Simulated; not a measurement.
# B2Ni4, PBE: a self-consistent calculation at fixed positions

Program: an electronic-structure code (development build), plane waves with its own PAW datasets. The cell is strained, with displaced atoms. It was generated, and needn't be a real material.

## Input

Lengths are in Å, energies in eV and positions fractional. Keys for the starting density, mixing and convergence are left out.

```yaml
crystal:
  lattice:
    - [-2.479185, 2.462387, 2.072552]
    - [2.470096, -2.486314, 2.08999]
    - [2.420076, 2.427205, -2.100672]
  atoms:
    - { symbol: B, position: [0.250809, 0.263952, 5.8e-05] }
    - { symbol: B, position: [0.75662, 0.754936, 0.998622] }
    - { symbol: Ni, position: [0.665835, 0.159555, 0.844219] }
    - { symbol: Ni, position: [0.161885, 0.335368, 0.495149] }
    - { symbol: Ni, position: [0.325933, 0.829302, 0.16696] }
    - { symbol: Ni, position: [0.836254, 0.664713, 0.50567] }
kpoints:
  mp_grid: { grid: [6, 6, 5], shift: [0.0, 0.0, 0.0] }
magnetization:
  spin_polarized: false
scf:
  occupations: { method: fermi_dirac }
  lower_state_search: "off"
hamiltonian:
  pseudopotentials: { kind: paw }
  xc: pbe
basis:
  ecutwfc: 420
```

## Result

- Free energy: -23672.2917 eV per cell, -3945.3819 eV per atom (its zero depends on the PAW datasets)
- Energy extrapolated to zero smearing: -23672.2296 eV per cell
- Valence electrons: 78
- k-points at the start of the run: 92
- Spin: not polarised

Electrons near each atom are the smooth valence density's integral over a sphere (radii in Å: B 1.15, Ni 1.38). The spheres may overlap, only waves up to 11 Å⁻¹ are summed, and the values aren't ionic charges.

| Atom | Electrons |
|---|---|
| B 1 | 3.24 |
| B 2 | 3.25 |
| Ni 3 | 18.53 |
| Ni 4 | 18.54 |
| Ni 5 | 18.51 |
| Ni 6 | 18.51 |

Long-wave Fourier components of the smooth valence density, as the integral over the cell of the density times exp(-iG·r), in electrons:

| h k l | d, Å | Re | Im |
|---|---|---|---|
| 1 -1 0 | 3.499 | -12.1 | 0.48 |
| 0 0 1 | 3.416 | -10.3 | -0.45 |
| 0 1 -1 | 3.187 | 2.11 | -0.87 |
| 1 0 -1 | 3.176 | -0.04 | 0.72 |
| 0 1 0 | 3.162 | -0.16 | 0.51 |
| 1 0 0 | 3.151 | 1.15 | -0.26 |
| 1 -1 -1 | 2.445 | -22.5 | -0.36 |
| 1 -1 1 | 2.444 | -22.3 | 0.64 |
| 1 1 -1 | 2.081 | 41.9 | 2.38 |
| 1 -2 1 | 1.957 | 29.3 | -0.64 |
| 1 -2 0 | 1.951 | -31.4 | 0.35 |
| 2 -1 -1 | 1.950 | -30.9 | -0.84 |
| 2 -1 0 | 1.944 | 29.7 | 0.40 |
| 0 1 -2 | 1.931 | -31.6 | -2.18 |

This state isn't known to be the ground state. Spin polarisation was switched off, and a magnetic state may lie much lower.
